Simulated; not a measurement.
# ZrLu, PBE with spin-orbit coupling: a self-consistent calculation at fixed positions

Program: an electronic-structure code (development build), plane waves with its own PAW datasets. The cell is a known structure type with other elements put in, then strained and with its atoms displaced. It was generated, and needn't be a real material.

## Input

Lengths are in Å, energies in eV and positions fractional. Keys for the starting density, mixing and convergence are left out.

```yaml
crystal:
  lattice:
    - [3.649488, 0.006566, 0.007828]
    - [0.006566, 3.644902, 0.000663]
    - [0.007828, 0.000663, 3.660913]
  atoms:
    - { symbol: Zr, position: [0.47195, 0.483193, 0.51158] }
    - { symbol: Lu, position: [0.016476, 0.015578, 0.98789] }
kpoints:
  mp_grid: { grid: [5, 5, 5], shift: [0.0, 0.0, 0.5] }
magnetization:
  noncollinear: true
  spin_orbit: true
scf:
  occupations: { method: fermi_dirac }
hamiltonian:
  pseudopotentials: { kind: paw_fr }
  xc: pbe
basis:
  ecutwfc: 420
```

## Result

- Free energy: -18933.7258 eV per cell, -9466.8629 eV per atom (its zero depends on the PAW datasets)
- Energy extrapolated to zero smearing: -18933.6601 eV per cell
- Valence electrons: 37
- k-points at the start of the run: 63
- Spin: spinor wavefunctions, with every site's spin moment under 0.01 μB

Electrons near each atom are the smooth valence density's integral over a sphere (radii in Å: Zr 1.40, Lu 1.40). The spheres may overlap, only waves up to 11 Å⁻¹ are summed, and the values aren't ionic charges.

| Atom | Electrons |
|---|---|
| Zr 1 | 10.08 |
| Lu 2 | 23.02 |

Long-wave Fourier components of the smooth valence density, as its integral over the cell times exp(-iG·r), in electrons:

| h k l | d, Å | Re | Im |
|---|---|---|---|
| 0 0 1 | 3.661 | 11.8 | 1.99 |
| 1 0 0 | 3.649 | 11.8 | -3.26 |
| 0 1 0 | 3.645 | 11.7 | -2.64 |
| 1 0 1 | 2.590 | 20.4 | 0.07 |
| 1 1 0 | 2.584 | 19.9 | -1.77 |
| 0 1 1 | 2.583 | 20.4 | -0.18 |
| 0 1 -1 | 2.583 | 20.1 | -1.84 |
| 1 0 -1 | 2.579 | 20.0 | -1.59 |
| 1 -1 0 | 2.574 | 20.3 | 0.25 |
| 1 1 1 | 2.114 | 9.70 | -2.36 |
| 1 -1 1 | 2.108 | 9.68 | 0.93 |
| 1 1 -1 | 2.108 | 9.42 | -4.78 |
| 1 -1 -1 | 2.103 | 9.69 | -1.56 |
| 0 0 2 | 1.830 | 14.0 | 1.34 |

This state isn't known to be the ground state.
